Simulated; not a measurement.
# O3Ta3N3, PBE: a self-consistent calculation at fixed positions

Program: an electronic-structure code (development build), plane waves with its own PAW datasets. The cell is strained, with displaced atoms. It was generated, and needn't be a real material.

## Input

Lengths are in Å, energies in eV and positions fractional. Keys for the starting density, mixing and convergence are left out.

```yaml
crystal:
  lattice:
    - [7.121648, -0.003905, 0.010556]
    - [-3.564206, 6.166003, -0.002735]
    - [0.005834, 0.001623, 3.929148]
  atoms:
    - { symbol: O, position: [0.017376, 0.998288, 0.505243] }
    - { symbol: Ta, position: [0.005915, 0.996464, 0.022379] }
    - { symbol: O, position: [0.319465, 0.66312, 0.494493] }
    - { symbol: O, position: [0.697496, 0.345867, 0.484691] }
    - { symbol: Ta, position: [0.359806, 0.657437, 0.000769] }
    - { symbol: Ta, position: [0.663304, 0.324686, 0.011942] }
    - { symbol: "N", position: [0.496903, 0.990898, 0.009333] }
    - { symbol: "N", position: [0.50936, 0.511676, 0.022723] }
    - { symbol: "N", position: [0.981917, 0.487762, 0.00261] }
kpoints:
  mp_grid: { grid: [3, 3, 5], shift: [0.5, 0.0, 0.0] }
magnetization:
  spin_polarized: false
scf:
  occupations: { method: fermi_dirac }
  lower_state_search: "off"
hamiltonian:
  pseudopotentials: { kind: paw }
  xc: pbe
basis:
  ecutwfc: 420
```

## Result

- Free energy: -32648.8445 eV per cell, -3627.6494 eV per atom (its zero depends on the PAW datasets)
- Energy extrapolated to zero smearing: -32648.6896 eV per cell
- Valence electrons: 72
- k-points at the start of the run: 23
- Spin: not polarised

Electrons near each atom are the smooth valence density's integral over a sphere (radii in Å: O 0.95, Ta 1.40, N 1.02). The spheres may overlap, only waves up to 11 Å⁻¹ are summed, and the values aren't ionic charges.

| Atom | Electrons |
|---|---|
| O 1 | 5.72 |
| Ta 2 | 10.93 |
| O 3 | 5.69 |
| O 4 | 5.71 |
| Ta 5 | 11.74 |
| Ta 6 | 11.71 |
| N 7 | 4.70 |
| N 8 | 4.94 |
| N 9 | 4.62 |

Long-wave Fourier components of the smooth valence density, as its integral over the cell times exp(-iG·r), in electrons:

| h k l | d, Å | Re | Im |
|---|---|---|---|
| 1 -1 0 | 6.170 | -3.87 | 0.09 |
| 0 1 0 | 6.164 | -5.35 | 0.16 |
| 1 0 0 | 6.164 | -5.16 | 0.81 |
| 0 0 1 | 3.929 | 21.2 | -3.26 |
| 1 -2 0 | 3.561 | 33.0 | -4.16 |
| 2 -1 0 | 3.561 | 32.6 | -6.11 |
| 1 1 0 | 3.558 | 33.4 | -3.22 |
| 1 0 1 | 3.318 | -5.36 | 1.62 |
| 1 -1 1 | 3.317 | -2.42 | 0.38 |
| 0 1 1 | 3.314 | -3.99 | -0.14 |
| 0 1 -1 | 3.312 | -2.72 | -0.39 |
| 1 -1 -1 | 3.311 | -1.04 | 1.30 |
| 1 0 -1 | 3.309 | -6.84 | 0.92 |
| 2 -2 0 | 3.085 | 10.1 | 0.67 |

This state isn't known to be the ground state.
